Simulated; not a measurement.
# Re8I4, r2SCAN +U: a self-consistent calculation at fixed positions

Program: an electronic-structure code (development build), plane waves with its own PAW datasets. The cell is a known structure type with other elements put in, at an estimated volume. It was generated, and needn't be a real material.

## Input

Lengths are in Å, energies in eV and positions fractional. Keys for the starting density, mixing and convergence are left out.

```yaml
crystal:
  lattice:
    - [6.076406, 0.0, 0.0]
    - [-3.038203, 5.262327, 0.0]
    - [0.0, 0.0, 9.574842]
  atoms:
    - { symbol: Re, position: [0.0, 0.0, 0.0] }
    - { symbol: Re, position: [0.0, 0.0, 0.5] }
    - { symbol: I, position: [0.3333, 0.6667, 0.063] }
    - { symbol: I, position: [0.6666, 0.3333, 0.563] }
    - { symbol: I, position: [0.3333, 0.6667, 0.437] }
    - { symbol: I, position: [0.6667, 0.3334, 0.937] }
    - { symbol: Re, position: [0.833, 0.666, 0.25] }
    - { symbol: Re, position: [0.167, 0.833, 0.75] }
    - { symbol: Re, position: [0.334, 0.167, 0.25] }
    - { symbol: Re, position: [0.167, 0.334, 0.75] }
    - { symbol: Re, position: [0.833, 0.167, 0.25] }
    - { symbol: Re, position: [0.666, 0.833, 0.75] }
kpoints:
  mp_grid: { grid: [4, 4, 2], shift: [0.0, 0.0, 0.5] }
magnetization:
  spin_polarized: false
scf:
  occupations: { method: fermi_dirac, width: 0.0241 }
  lower_state_search: "off"
hamiltonian:
  pseudopotentials: { kind: paw }
  xc: r2scan
  hubbard:
    projectors: all-electron-ortho-atomic
    sites: [{ species: Re, l: d, u_eff: 0.71 }]
basis:
  ecutwfc: 500
```

## Result

- Free energy: -117121.8545 eV per cell, -9760.1545 eV per atom (its zero depends on the PAW datasets)
- Energy extrapolated to zero smearing: -117121.8293 eV per cell
- Valence electrons: 188
- k-points at the start of the run: 10
- Spin: not polarised

Electrons near each atom are the smooth valence density's integral over a sphere (radii in Å: Re 1.40, I 1.40). The spheres may overlap, only waves up to 11 Å⁻¹ are summed, and the values aren't ionic charges.

| Atom | Electrons |
|---|---|
| Re 1 | 13.12 |
| Re 2 | 13.12 |
| I 3 | 14.90 |
| I 4 | 14.90 |
| I 5 | 14.90 |
| I 6 | 14.90 |
| Re 7 | 13.11 |
| Re 8 | 13.11 |
| Re 9 | 13.11 |
| Re 10 | 13.11 |
| Re 11 | 13.11 |
| Re 12 | 13.11 |

Eigenvalues of the Hubbard occupation matrices (for one spin):

- Re 1 5d: 0.45 0.57 0.57 0.66 0.66
- Re 2 5d: 0.45 0.57 0.57 0.66 0.66
- Re 7 5d: 0.47 0.49 0.62 0.68 0.70
- Re 8 5d: 0.47 0.49 0.62 0.68 0.70
- Re 9 5d: 0.47 0.49 0.62 0.68 0.70
- Re 10 5d: 0.47 0.49 0.62 0.68 0.70
- Re 11 5d: 0.47 0.49 0.62 0.68 0.70
- Re 12 5d: 0.47 0.49 0.62 0.68 0.70

Long-wave Fourier components of the smooth valence density, as its integral over the cell times exp(-iG·r), in electrons:

| h k l | d, Å | Re | Im |
|---|---|---|---|
| 0 1 0 | 5.262 | 8.26 | 0.00 |
| 1 0 0 | 5.262 | 8.26 | 0.00 |
| 1 -1 0 | 5.262 | 8.26 | -0.01 |
| 0 0 2 | 4.787 | -8.48 | 0.00 |
| 0 1 1 | 4.612 | -2.12 | 0.00 |
| 0 1 -1 | 4.612 | 2.10 | 0.01 |
| 1 0 1 | 4.612 | 2.12 | 0.00 |
| 1 0 -1 | 4.612 | -2.10 | 0.01 |
| 1 -1 1 | 4.612 | -2.11 | 0.01 |
| 1 -1 -1 | 4.612 | 2.11 | -0.01 |
| 0 1 2 | 3.541 | -6.48 | 0.00 |
| 0 1 -2 | 3.541 | -6.47 | 0.01 |
| 1 0 2 | 3.541 | -6.48 | 0.00 |
| 1 0 -2 | 3.541 | -6.47 | -0.01 |

This state isn't known to be the ground state.
